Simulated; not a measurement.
# B2W, a composed functional: a self-consistent calculation at fixed positions

Program: an electronic-structure code (development build), plane waves with its own PAW datasets. The cell is a known structure type with other elements put in, then strained and with its atoms displaced. It was generated, and needn't be a real material.

## Input

Lengths are in Å, energies in eV and positions fractional. Keys for the starting density, mixing and convergence are left out.

```yaml
crystal:
  lattice:
    - [2.97446, -0.022879, 0.031057]
    - [-1.507044, 2.596174, -0.023409]
    - [0.032793, -0.009608, 3.075791]
  atoms:
    - { symbol: B, position: [0.368851, 0.657417, 0.485239] }
    - { symbol: B, position: [0.679439, 0.308524, 0.468571] }
    - { symbol: W, position: [0.02027, 0.021791, 0.043102] }
kpoints:
  mp_grid: { grid: [5, 5, 4], shift: [0, 0, 0] }
magnetization:
  spin_polarized: false
scf:
  occupations: { method: fermi_dirac }
hamiltonian:
  pseudopotentials: { kind: paw }
  xc:
    exchange: pbe
    correlation: pbe
    exx: { coeff: 0.406, omega: 0.14 }
basis:
  ecutwfc: 420
```

## Result

The hybrid ran on the mesh above. Its free energy and density were then corrected to a 7×7×6 mesh, by adding the change that a PBE run showed between the two meshes.

- Free energy: -10697.8596 eV per cell, -3565.9532 eV per atom (its zero depends on the PAW datasets)
- Valence electrons: 20
- k-points at the start of the run: 51
- Spin: not polarised

Electrons near each atom are the smooth valence density's integral over a sphere (radii in Å: B 1.15, W 1.40). The spheres may overlap, only waves up to 11 Å⁻¹ are summed, and the values aren't ionic charges.

| Atom | Electrons |
|---|---|
| B 1 | 3.93 |
| B 2 | 3.97 |
| W 3 | 13.37 |

Long-wave Fourier components of the smooth valence density, as its integral over the cell times exp(-iG·r), in electrons:

| h k l | d, Å | Re | Im |
|---|---|---|---|
| 0 0 1 | 3.075 | 4.38 | -2.54 |
| 1 -1 0 | 2.595 | 5.06 | 0.39 |
| 0 1 0 | 2.584 | 5.01 | -0.98 |
| 1 0 0 | 2.561 | 4.71 | -0.56 |
| 1 -1 1 | 2.004 | 4.25 | -1.07 |
| 0 1 -1 | 1.984 | 4.31 | 0.50 |
| 1 0 1 | 1.983 | 4.18 | -1.47 |
| 0 1 1 | 1.973 | 3.82 | -1.38 |
| 1 -1 -1 | 1.963 | 4.04 | 0.80 |
| 1 0 -1 | 1.953 | 4.13 | 0.36 |
| 0 0 2 | 1.538 | 1.81 | -0.80 |
| 1 -2 0 | 1.501 | 1.83 | 0.17 |
| 2 -1 0 | 1.487 | 1.76 | -0.27 |
| 1 1 0 | 1.481 | 1.69 | -0.42 |

This state isn't known to be the ground state.
